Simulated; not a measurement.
# Bi8Mn2S14Si, a composed functional: a self-consistent calculation at fixed positions

Program: an electronic-structure code (development build), plane waves with its own PAW datasets. The cell is a crystal's, with a point defect. It was generated, and needn't be a real material.

## Input

Lengths are in Å, energies in eV and positions fractional. Keys for the starting density, mixing and convergence are left out.

```yaml
crystal:
  lattice:
    - [-0.147262, 7.995582, 0.19226]
    - [6.518396, -2.118671, -0.000205]
    - [2.939405, -0.332916, -11.756616]
  atoms:
    - { symbol: Bi, position: [0.07223, 0.231305, 0.050637] }
    - { symbol: Bi, position: [0.579268, 0.264467, 0.074925] }
    - { symbol: Bi, position: [0.461437, 0.755445, 0.937928] }
    - { symbol: Bi, position: [0.94857, 0.800208, 0.916936] }
    - { symbol: Bi, position: [0.198238, 0.705508, 0.313247] }
    - { symbol: Bi, position: [0.672798, 0.651423, 0.336646] }
    - { symbol: Bi, position: [0.325051, 0.358998, 0.649952] }
    - { symbol: Bi, position: [0.824411, 0.370841, 0.672118] }
    - { symbol: Mn, position: [0.991523, 0.997049, 0.49715] }
    - { symbol: Mn, position: [0.502006, 0.027245, 0.481574] }
    - { symbol: S, position: [0.487392, 0.912585, 0.332474] }
    - { symbol: S, position: [0.981163, 0.974406, 0.29675] }
    - { symbol: S, position: [0.992812, 0.047574, 0.698223] }
    - { symbol: S, position: [0.51153, 0.087304, 0.710928] }
    - { symbol: S, position: [0.103599, 0.509976, 0.873594] }
    - { symbol: S, position: [0.631836, 0.519223, 0.869214] }
    - { symbol: S, position: [0.371811, 0.504278, 0.138215] }
    - { symbol: S, position: [0.900407, 0.501609, 0.155879] }
    - { symbol: S, position: [0.145945, 0.645807, 0.558328] }
    - { symbol: S, position: [0.650126, 0.699144, 0.537255] }
    - { symbol: S, position: [0.332208, 0.305099, 0.447821] }
    - { symbol: S, position: [0.799524, 0.292967, 0.454093] }
    - { symbol: S, position: [0.269791, 0.996303, 0.001715] }
    - { symbol: S, position: [0.75231, 0.064704, 0.989512] }
    - { symbol: Si, position: [0.706384, 0.839194, 0.770901] }
kpoints:
  mp_grid: { grid: [3, 3, 2], shift: [0.5, 0.0, 0.5] }
magnetization:
  spin_polarized: false
scf:
  occupations: { method: fermi_dirac }
  lower_state_search: "off"
hamiltonian:
  pseudopotentials: { kind: paw }
  xc:
    exchange: { pbe: { weight: 1.0, kappa: 0.472, mu: 0.1262 } }
    correlation: { pbe: { weight: 1.0, beta: 0.0641 } }
basis:
  ecutwfc: 420
```

## Result

- Free energy: -118483.6362 eV per cell, -4739.3454 eV per atom (its zero depends on the PAW datasets)
- Energy extrapolated to zero smearing: -118483.2377 eV per cell
- Valence electrons: 238
- k-points at the start of the run: 9
- Spin: not polarised

Electrons near each atom are the smooth valence density's integral over a sphere (radii in Å: Bi 1.40, Mn 1.40, S 1.32, Si 1.40). The spheres may overlap, only waves up to 11 Å⁻¹ are summed, and the values aren't ionic charges.

| Atom | Electrons |
|---|---|
| Bi 1 | 12.77 |
| Bi 2 | 12.70 |
| Bi 3 | 12.76 |
| Bi 4 | 12.77 |
| Bi 5 | 12.73 |
| Bi 6 | 12.70 |
| Bi 7 | 12.71 |
| Bi 8 | 12.64 |
| Mn 9 | 13.94 |
| Mn 10 | 14.32 |
| S 11 | 5.59 |
| S 12 | 5.17 |
| S 13 | 5.31 |
| S 14 | 5.26 |
| S 15 | 5.25 |
| S 16 | 5.47 |
| S 17 | 5.19 |
| S 18 | 5.08 |
| S 19 | 5.13 |
| S 20 | 5.19 |
| S 21 | 5.16 |
| S 22 | 5.11 |
| S 23 | 5.23 |
| S 24 | 5.31 |
| Si 25 | 3.55 |

Long-wave Fourier components of the smooth valence density, as its integral over the cell times exp(-iG·r), in electrons:

| h k l | d, Å | Re | Im |
|---|---|---|---|
| 0 0 1 | 11.768 | -8.08 | 1.89 |
| 1 0 0 | 7.559 | -3.03 | 6.10 |
| 1 0 1 | 6.433 | -2.57 | 4.17 |
| 0 1 0 | 6.298 | 6.02 | 1.11 |
| 1 0 -1 | 6.289 | 9.43 | -5.44 |
| 0 1 1 | 6.189 | 2.94 | -1.26 |
| 0 0 2 | 5.884 | 38.6 | 6.77 |
| 1 -1 0 | 5.858 | 4.63 | 0.48 |
| 1 -1 -1 | 5.717 | 2.14 | -1.15 |
| 0 1 -1 | 5.080 | -23.6 | 2.55 |
| 0 1 2 | 4.912 | -27.8 | 3.14 |
| 1 -1 1 | 4.872 | -2.55 | 7.54 |
| 1 0 2 | 4.700 | -8.65 | -5.60 |
| 1 -1 -2 | 4.637 | 6.13 | 2.87 |

This state isn't known to be the ground state.
